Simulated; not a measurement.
# O2Na5ZnS, r2SCAN: a self-consistent calculation at fixed positions

Program: an electronic-structure code (development build), plane waves with its own PAW datasets. The cell is a known structure type with other elements put in, at an estimated volume. It was generated, and needn't be a real material.

## Input

Lengths are in Å, energies in eV and positions fractional. Keys for the starting density, mixing and convergence are left out.

```yaml
crystal:
  lattice:
    - [4.618246, 0.0, 0.0]
    - [0.0, 4.618246, 0.0]
    - [0.0, 0.0, 8.314771]
  atoms:
    - { symbol: O, position: [0.0, 0.0, 0.2198] }
    - { symbol: O, position: [0.0, 0.0, 0.7802] }
    - { symbol: Na, position: [0.5, 0.0, 0.2622] }
    - { symbol: Na, position: [0.0, 0.5, 0.2622] }
    - { symbol: Na, position: [0.5, 0.0, 0.7378] }
    - { symbol: Na, position: [0.0, 0.5, 0.7378] }
    - { symbol: Zn, position: [0.0, 0.0, 0.0] }
    - { symbol: Na, position: [0.0, 0.0, 0.5] }
    - { symbol: S, position: [0.5, 0.5, 0.5] }
kpoints:
  mp_grid: { grid: [4, 4, 2], shift: [0.5, 0.5, 0.5] }
magnetization:
  spin_polarized: false
scf:
  occupations: { method: fermi_dirac }
  lower_state_search: "off"
hamiltonian:
  pseudopotentials: { kind: paw }
  xc: r2scan
basis:
  ecutwfc: 500
```

## Result

- Free energy: -12817.5981 eV per cell, -1424.1776 eV per atom (its zero depends on the PAW datasets)
- Energy extrapolated to zero smearing: -12817.5615 eV per cell
- Valence electrons: 75
- k-points at the start of the run: 3
- Spin: not polarised

Electrons near each atom are the smooth valence density's integral over a sphere (radii in Å: O 0.95, Na 1.40, Zn 1.40, S 1.32). The spheres may overlap, only waves up to 11 Å⁻¹ are summed, and the values aren't ionic charges.

| Atom | Electrons |
|---|---|
| O 1 | 5.68 |
| O 2 | 5.68 |
| Na 3 | 8.34 |
| Na 4 | 8.34 |
| Na 5 | 8.34 |
| Na 6 | 8.34 |
| Zn 7 | 11.85 |
| Na 8 | 8.31 |
| S 9 | 5.26 |

Long-wave Fourier components of the smooth valence density, as its integral over the cell times exp(-iG·r), in electrons:

| h k l | d, Å | Re | Im |
|---|---|---|---|
| 0 0 1 | 8.315 | -3.13 | 0.00 |
| 0 1 0 | 4.618 | 24.2 | 0.00 |
| 1 0 0 | 4.618 | 24.2 | 0.00 |
| 0 0 2 | 4.157 | -18.2 | 0.00 |
| 0 1 1 | 4.037 | 8.23 | 0.00 |
| 0 1 -1 | 4.037 | 8.23 | 0.00 |
| 1 0 1 | 4.037 | 8.23 | 0.00 |
| 1 0 -1 | 4.037 | 8.23 | 0.00 |
| 1 1 0 | 3.266 | 0.88 | 0.00 |
| 1 -1 0 | 3.266 | 0.88 | 0.00 |
| 0 1 2 | 3.090 | 3.61 | 0.00 |
| 0 1 -2 | 3.090 | 3.61 | 0.00 |
| 1 0 2 | 3.090 | 3.61 | 0.00 |
| 1 0 -2 | 3.090 | 3.61 | 0.00 |

This state isn't known to be the ground state.
